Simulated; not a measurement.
# BRh3Dy, a composed functional: a self-consistent calculation at fixed positions

Program: an electronic-structure code (development build), plane waves with its own PAW datasets. The cell is strained, with displaced atoms. It was generated, and needn't be a real material.

## Input

Lengths are in Å, energies in eV and positions fractional. Keys for the starting density, mixing and convergence are left out.

```yaml
crystal:
  lattice:
    - [4.223987, 0.015464, -0.014708]
    - [0.015464, 4.238674, -0.024531]
    - [-0.014708, -0.024531, 4.260446]
  atoms:
    - { symbol: B, position: [0.500962, 0.511425, 0.503287] }
    - { symbol: Rh, position: [0.001078, 0.509876, 0.495894] }
    - { symbol: Rh, position: [0.509244, 0.013086, 0.507038] }
    - { symbol: Rh, position: [0.475704, 0.509811, 0.977987] }
    - { symbol: Dy, position: [0.985431, 0.011149, 0.003001] }
kpoints:
  mp_grid: { grid: [4, 4, 4], shift: [0.0, 0.5, 0.5] }
magnetization:
  spin_polarized: false
scf:
  occupations: { method: fermi_dirac }
  lower_state_search: "off"
hamiltonian:
  pseudopotentials: { kind: paw }
  xc:
    exchange: { pbe: { weight: 1.0, kappa: 1.257, mu: 0.2212 } }
    correlation: pbe
basis:
  ecutwfc: 420
```

## Result

- Free energy: -30000.8135 eV per cell, -6000.1627 eV per atom (its zero depends on the PAW datasets)
- Energy extrapolated to zero smearing: -30000.3421 eV per cell
- Valence electrons: 74
- k-points at the start of the run: 32
- Spin: not polarised

Electrons near each atom are the smooth valence density's integral over a sphere (radii in Å: B 1.15, Rh 1.40, Dy 1.40). The spheres may overlap, only waves up to 11 Å⁻¹ are summed, and the values aren't ionic charges.

| Atom | Electrons |
|---|---|
| B 1 | 3.32 |
| Rh 2 | 16.38 |
| Rh 3 | 16.37 |
| Rh 4 | 16.38 |
| Dy 5 | 17.96 |

Long-wave Fourier components of the smooth valence density, as its integral over the cell times exp(-iG·r), in electrons:

| h k l | d, Å | Re | Im |
|---|---|---|---|
| 0 0 1 | 4.260 | -0.02 | 1.86 |
| 0 1 0 | 4.238 | 0.07 | -0.39 |
| 1 0 0 | 4.224 | 0.21 | 0.08 |
| 0 1 -1 | 3.022 | 3.43 | 0.91 |
| 1 0 -1 | 3.010 | 3.19 | 1.48 |
| 1 1 0 | 3.003 | 3.33 | 3.38 |
| 1 0 1 | 2.989 | 3.60 | -3.51 |
| 0 1 1 | 2.987 | 3.29 | -1.12 |
| 1 -1 0 | 2.981 | 2.84 | 3.53 |
| 1 1 -1 | 2.470 | 36.2 | -1.64 |
| 1 -1 1 | 2.446 | 35.3 | 5.04 |
| 1 1 1 | 2.439 | 35.4 | 0.15 |
| 1 -1 -1 | 2.439 | 35.6 | 3.32 |
| 0 0 2 | 2.130 | 31.5 | 1.37 |

This state isn't known to be the ground state.
